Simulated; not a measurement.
# Pd2Ir3B3, PBE: a self-consistent calculation at fixed positions

Program: an electronic-structure code (development build), plane waves with its own PAW datasets. The system is an isolated atom, molecule or cluster in a periodic box.

## Input

Lengths are in Å, energies in eV and positions fractional. Keys for the starting density, mixing and convergence are left out.

```yaml
crystal:
  lattice:
    - [11.296957, 0.0, 0.0]
    - [0.0, 11.420453, 0.0]
    - [0.0, 0.0, 12.006573]
  atoms:
    - { symbol: Pd, position: [0.460718255, 0.463231794, 0.508751556] }
    - { symbol: Pd, position: [0.391180395, 0.69251608, 0.521035473] }
    - { symbol: Ir, position: [0.416695779, 0.478274469, 0.292473599] }
    - { symbol: B, position: [0.543254515, 0.381739934, 0.372761734] }
    - { symbol: Ir, position: [0.68915472, 0.381427941, 0.47176319] }
    - { symbol: B, position: [0.652776025, 0.30748392, 0.622694458] }
    - { symbol: B, position: [0.31084528, 0.552522127, 0.416604546] }
    - { symbol: Ir, position: [0.524850468, 0.37373022, 0.707526401] }
kpoints:
  mp_grid: { grid: [1, 1, 1], shift: [0.0, 0.0, 0.0] }
magnetization:
  spin_polarized: false
scf:
  occupations: { method: gaussian, width: 0.0202 }
  lower_state_search: "off"
hamiltonian:
  pseudopotentials: { kind: paw }
  xc: pbe
basis:
  ecutwfc: 420
```

## Result

- Free energy: -50202.2173 eV per cell, -6275.2772 eV per atom (its zero depends on the PAW datasets)
- Energy extrapolated to zero smearing: -50202.2143 eV per cell
- Valence electrons: 96
- k-points at the start of the run: 1
- Spin: not polarised

Electrons near each atom are the smooth valence density's integral over a sphere (radii in Å: Pd 1.40, Ir 1.40, B 1.15). The spheres may overlap, only waves up to 11 Å⁻¹ are summed, and the values aren't ionic charges.

| Atom | Electrons |
|---|---|
| Pd 1 | 17.31 |
| Pd 2 | 17.02 |
| Ir 3 | 15.90 |
| B 4 | 2.88 |
| Ir 5 | 15.90 |
| B 6 | 2.85 |
| B 7 | 2.49 |
| Ir 8 | 15.81 |

Long-wave Fourier components of the smooth valence density, as its integral over the cell times exp(-iG·r), in electrons:

| h k l | d, Å | Re | Im |
|---|---|---|---|
| 0 0 1 | 12.007 | -66.1 | -1.15 |
| 0 1 0 | 11.421 | -68.4 | -16.4 |
| 1 0 0 | 11.297 | -72.1 | -5.18 |
| 0 1 1 | 8.275 | 51.0 | 11.3 |
| 0 1 -1 | 8.275 | 39.2 | -2.06 |
| 1 0 1 | 8.228 | 38.6 | -0.14 |
| 1 0 -1 | 8.228 | 54.8 | 4.02 |
| 1 1 0 | 8.031 | 75.2 | 15.5 |
| 1 -1 0 | 8.031 | 29.7 | -7.21 |
| 1 1 1 | 6.676 | -52.0 | -1.31 |
| 1 1 -1 | 6.676 | -54.3 | -0.81 |
| 1 -1 1 | 6.676 | 1.85 | -5.08 |
| 1 -1 -1 | 6.676 | -26.3 | 6.79 |
| 0 0 2 | 6.003 | 21.0 | 1.37 |

This state isn't known to be the ground state.
